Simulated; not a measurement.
# CuCNF, a composed functional: a self-consistent calculation at fixed positions

Program: an electronic-structure code (development build), plane waves with its own PAW datasets. The system is an isolated atom, molecule or cluster in a periodic box.

## Input

Lengths are in Å, energies in eV and positions fractional. Keys for the starting density, mixing and convergence are left out.

```yaml
crystal:
  lattice:
    - [13.783534, 0.0, 0.0]
    - [0.0, 11.018349, 0.0]
    - [0.0, 0.0, 12.601543]
  atoms:
    - { symbol: Cu, position: [0.462747103, 0.484165258, 0.466943892], spin: 1 }
    - { symbol: C, position: [0.577852704, 0.530706697, 0.557366814] }
    - { symbol: "N", position: [0.64464864, 0.555469006, 0.611317639] }
    - { symbol: F, position: [0.35535136, 0.444530994, 0.388682361] }
kpoints:
  mp_grid: { grid: [1, 1, 1], shift: [0.0, 0.0, 0.0] }
magnetization:
  spin_polarized: true
scf:
  occupations: { method: cold, width: 0.0164 }
hamiltonian:
  pseudopotentials: { kind: paw }
  xc: { exchange: { rpbe: 0.26, pbe: 0.74 }, correlation: lda }
basis:
  ecutwfc: 420
```

## Result

- Free energy: -8120.9362 eV per cell, -2030.2340 eV per atom (its zero depends on the PAW datasets)
- Energy extrapolated to zero smearing: -8120.9362 eV per cell
- Valence electrons: 35
- k-points at the start of the run: 1
- Spin: collinear
- Total spin moment of the cell: about 1.0 μB

Electrons near each atom are the smooth valence density's integral over a sphere (radii in Å: Cu 1.40, C 1.06, N 1.02, F 0.96). The spheres may overlap, only waves up to 11 Å⁻¹ are summed, and the values aren't ionic charges. The spin moments are the program's own, from other spheres that don't overlap.

| Atom | Electrons | Spin moment, μB |
|---|---|---|
| Cu 1 | 18.37 | 0.49 |
| C 2 | 4.50 | 0.01 |
| N 3 | 5.15 | 0.06 |
| F 4 | 6.60 | 0.18 |

Long-wave Fourier components of the smooth valence density, as its integral over the cell times exp(-iG·r), in electrons:

| h k l | d, Å | Re | Im |
|---|---|---|---|
| 1 0 0 | 13.784 | -28.7 | -4.03 |
| 0 0 1 | 12.601 | -30.8 | -3.71 |
| 0 1 0 | 11.018 | -33.2 | -1.77 |
| 1 0 1 | 9.300 | 18.2 | 6.92 |
| 1 0 -1 | 9.300 | 33.4 | 0.42 |
| 1 1 0 | 8.607 | 23.4 | 5.48 |
| 1 -1 0 | 8.607 | 31.4 | 2.42 |
| 0 1 1 | 8.295 | 26.0 | 5.24 |
| 0 1 -1 | 8.295 | 32.5 | -2.02 |
| 1 1 1 | 7.107 | -12.4 | -7.88 |
| 1 1 -1 | 7.107 | -30.7 | -2.18 |
| 1 -1 1 | 7.107 | -22.9 | -5.71 |
| 1 -1 -1 | 7.107 | -32.7 | 1.35 |
| 2 0 0 | 6.892 | 14.7 | 6.99 |

This state isn't known to be the ground state.
